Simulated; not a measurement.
# MnCl2, BLYP: a self-consistent calculation at fixed positions

Program: an electronic-structure code (development build), plane waves with its own PAW datasets. The cell is a known structure type with other elements put in, at an estimated volume. It was generated, and needn't be a real material.

## Input

Lengths are in Å, energies in eV and positions fractional. Keys for the starting density, mixing and convergence are left out.

```yaml
crystal:
  lattice:
    - [3.677675, 0.0, 0.0]
    - [-1.838838, 3.184963, 0.0]
    - [0.0, 0.0, 5.959374]
  atoms:
    - { symbol: Mn, position: [0.0, 0.0, 0.0] }
    - { symbol: Cl, position: [0.33333, 0.66667, 0.25] }
    - { symbol: Cl, position: [0.66667, 0.33333, 0.75] }
kpoints:
  mp_grid: { grid: [6, 6, 3], shift: [0.0, 0.0, 0.5] }
magnetization:
  spin_polarized: false
scf:
  occupations: { method: fermi_dirac }
  lower_state_search: "off"
hamiltonian:
  pseudopotentials: { kind: paw }
  xc: blyp
basis:
  ecutwfc: 420
```

## Result

- Free energy: -6076.2648 eV per cell, -2025.4216 eV per atom (its zero depends on the PAW datasets)
- Energy extrapolated to zero smearing: -6076.1566 eV per cell
- Valence electrons: 29
- k-points at the start of the run: 17
- Spin: not polarised

Electrons near each atom are the smooth valence density's integral over a sphere (radii in Å: Mn 1.40, Cl 1.28). The spheres may overlap, only waves up to 11 Å⁻¹ are summed, and the values aren't ionic charges.

| Atom | Electrons |
|---|---|
| Mn 1 | 13.94 |
| Cl 2 | 6.15 |
| Cl 3 | 6.15 |

Long-wave Fourier components of the smooth valence density, as the integral over the cell of the density times exp(-iG·r), in electrons:

| h k l | d, Å | Re | Im |
|---|---|---|---|
| 0 0 1 | 5.959 | 13.3 | 0.00 |
| 0 1 0 | 3.185 | 6.94 | 0.00 |
| 1 0 0 | 3.185 | 6.94 | 0.00 |
| 1 -1 0 | 3.185 | 6.94 | 0.00 |
| 0 0 2 | 2.980 | 3.44 | 0.00 |
| 0 1 1 | 2.809 | 15.4 | 0.00 |
| 0 1 -1 | 2.809 | 4.46 | 0.00 |
| 1 0 1 | 2.809 | 4.46 | 0.00 |
| 1 0 -1 | 2.809 | 15.4 | 0.00 |
| 1 -1 1 | 2.809 | 15.4 | 0.00 |
| 1 -1 -1 | 2.809 | 4.46 | 0.00 |
| 0 1 2 | 2.176 | 10.0 | 0.00 |
| 0 1 -2 | 2.176 | 9.96 | 0.00 |
| 1 0 2 | 2.176 | 9.96 | 0.00 |

This state isn't known to be the ground state. Spin polarisation was switched off, and a magnetic state may lie much lower.
